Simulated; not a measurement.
# IrLa2In8, PBE: a self-consistent calculation at fixed positions

Program: an electronic-structure code (development build), plane waves with its own PAW datasets. The cell matches entry 4000240 of the Crystallography Open Database, at 0.979 times its volume per atom.

## Input

Lengths are in Å, energies in eV and positions fractional. Keys for the starting density, mixing and convergence are left out.

```yaml
crystal:
  lattice:
    - [4.672226, 0.0, 0.0]
    - [0.0, 4.672226, 0.0]
    - [0.0, 0.0, 12.223638]
  atoms:
    - { symbol: Ir, position: [0.0, 0.0, 0.5] }
    - { symbol: La, position: [0.0, 0.0, 0.80526] }
    - { symbol: La, position: [0.0, 0.0, 0.19474] }
    - { symbol: In, position: [0.5, 0.0, 0.0] }
    - { symbol: In, position: [0.0, 0.5, 0.0] }
    - { symbol: In, position: [0.0, 0.5, 0.61836] }
    - { symbol: In, position: [0.5, 0.0, 0.61836] }
    - { symbol: In, position: [0.0, 0.5, 0.38164] }
    - { symbol: In, position: [0.5, 0.0, 0.38164] }
    - { symbol: In, position: [0.5, 0.5, 0.80366] }
    - { symbol: In, position: [0.5, 0.5, 0.19634] }
kpoints:
  mp_grid: { grid: [4, 4, 2], shift: [0.0, 0.0, 0.0] }
magnetization:
  spin_polarized: false
scf:
  occupations: { method: fermi_dirac }
  lower_state_search: "off"
hamiltonian:
  pseudopotentials: { kind: paw }
  xc: pbe
basis:
  ecutwfc: 420
```

## Result

- Free energy: -69222.9122 eV per cell, -6292.9920 eV per atom (its zero depends on the PAW datasets)
- Energy extrapolated to zero smearing: -69222.8374 eV per cell
- Valence electrons: 143
- k-points at the start of the run: 12
- Spin: not polarised

Electrons near each atom are the smooth valence density's integral over a sphere (radii in Å: Ir 1.40, La 1.40, In 1.40). The spheres may overlap, only waves up to 11 Å⁻¹ are summed, and the values aren't ionic charges.

| Atom | Electrons |
|---|---|
| Ir 1 | 16.05 |
| La 2 | 8.31 |
| La 3 | 8.31 |
| In 4 | 11.47 |
| In 5 | 11.47 |
| In 6 | 11.57 |
| In 7 | 11.57 |
| In 8 | 11.57 |
| In 9 | 11.57 |
| In 10 | 11.49 |
| In 11 | 11.49 |

Long-wave Fourier components of the smooth valence density, as its integral over the cell times exp(-iG·r), in electrons:

| h k l | d, Å | Re | Im |
|---|---|---|---|
| 0 0 1 | 12.224 | -13.0 | 0.00 |
| 0 0 2 | 6.112 | 10.6 | 0.00 |
| 0 1 0 | 4.672 | 7.37 | 0.00 |
| 1 0 0 | 4.672 | 7.37 | 0.00 |
| 0 1 1 | 4.364 | -15.2 | 0.00 |
| 0 1 -1 | 4.364 | -15.2 | 0.00 |
| 1 0 1 | 4.364 | -15.2 | 0.00 |
| 1 0 -1 | 4.364 | -15.2 | 0.00 |
| 0 0 3 | 4.074 | 2.74 | 0.00 |
| 0 1 2 | 3.712 | 17.5 | 0.00 |
| 0 1 -2 | 3.712 | 17.5 | 0.00 |
| 1 0 2 | 3.712 | 17.5 | 0.00 |
| 1 0 -2 | 3.712 | 17.5 | 0.00 |
| 1 1 0 | 3.304 | -12.7 | 0.00 |

This state isn't known to be the ground state.
